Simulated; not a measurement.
# Se4In4, a composed functional: a self-consistent calculation at fixed positions

Program: an electronic-structure code (development build), plane waves with its own PAW datasets. The cell is strained, with displaced atoms. It was generated, and needn't be a real material.

## Input

Lengths are in Å, energies in eV and positions fractional. Keys for the starting density, mixing and convergence are left out.

```yaml
crystal:
  lattice:
    - [6.029903, 3.481275, -0.021191]
    - [-2.003406, 3.469911, 0.004118]
    - [1.983267, 1.155042, 8.325948]
  atoms:
    - { symbol: Se, position: [0.378974, 0.982959, 0.814715] }
    - { symbol: Se, position: [0.856866, 0.537929, 0.846576] }
    - { symbol: Se, position: [0.177555, 0.027595, 0.465022] }
    - { symbol: Se, position: [0.690336, 0.537947, 0.451403] }
    - { symbol: In, position: [0.978762, 0.975722, 0.005705] }
    - { symbol: In, position: [0.497749, 0.523001, 0.01568] }
    - { symbol: In, position: [0.370714, 0.507057, 0.329984] }
    - { symbol: In, position: [0.847767, 0.067571, 0.359347] }
kpoints:
  mp_grid: { grid: [2, 3, 1], shift: [0, 0, 0] }
magnetization:
  spin_polarized: false
scf:
  occupations: { method: fermi_dirac }
hamiltonian:
  pseudopotentials: { kind: paw }
  xc: { exchange: pbe, correlation: pbe, exx: { coeff: 0.357 } }
basis:
  ecutwfc: 420
```

## Result

The hybrid ran on the mesh above. Its free energy and density were then corrected to a 3×5×2 mesh, by adding the change that a PBE run showed between the two meshes.

- Free energy: -44296.8029 eV per cell, -5537.1004 eV per atom (its zero depends on the PAW datasets)
- Valence electrons: 116
- k-points at the start of the run: 4
- Spin: not polarised

Electrons near each atom are the smooth valence density's integral over a sphere (radii in Å: Se 1.40, In 1.40). The spheres may overlap, only waves up to 11 Å⁻¹ are summed, and the values aren't ionic charges.

| Atom | Electrons |
|---|---|
| Se 1 | 14.86 |
| Se 2 | 15.07 |
| Se 3 | 15.11 |
| Se 4 | 15.38 |
| In 5 | 11.38 |
| In 6 | 11.44 |
| In 7 | 11.58 |
| In 8 | 11.74 |

Long-wave Fourier components of the smooth valence density, as its integral over the cell times exp(-iG·r), in electrons:

| h k l | d, Å | Re | Im |
|---|---|---|---|
| 0 0 1 | 8.333 | -4.00 | -2.55 |
| 1 0 0 | 6.718 | -1.78 | 4.18 |
| 1 0 1 | 6.067 | 0.49 | 2.14 |
| 1 0 -1 | 4.665 | -1.55 | 1.48 |
| 0 0 2 | 4.166 | 20.3 | 48.9 |
| 1 0 2 | 4.049 | 0.74 | 6.54 |
| 0 1 0 | 4.007 | -0.41 | 4.52 |
| 0 1 1 | 3.614 | -8.54 | 10.4 |
| 0 1 -1 | 3.608 | 2.25 | 1.77 |
| 2 0 1 | 3.445 | 21.4 | 25.6 |
| 1 -1 0 | 3.442 | 23.4 | -21.6 |
| 1 1 0 | 3.440 | 17.7 | -28.2 |
| 2 0 0 | 3.359 | -4.85 | 24.5 |
| 1 1 1 | 3.345 | 12.0 | -17.3 |

This state isn't known to be the ground state.
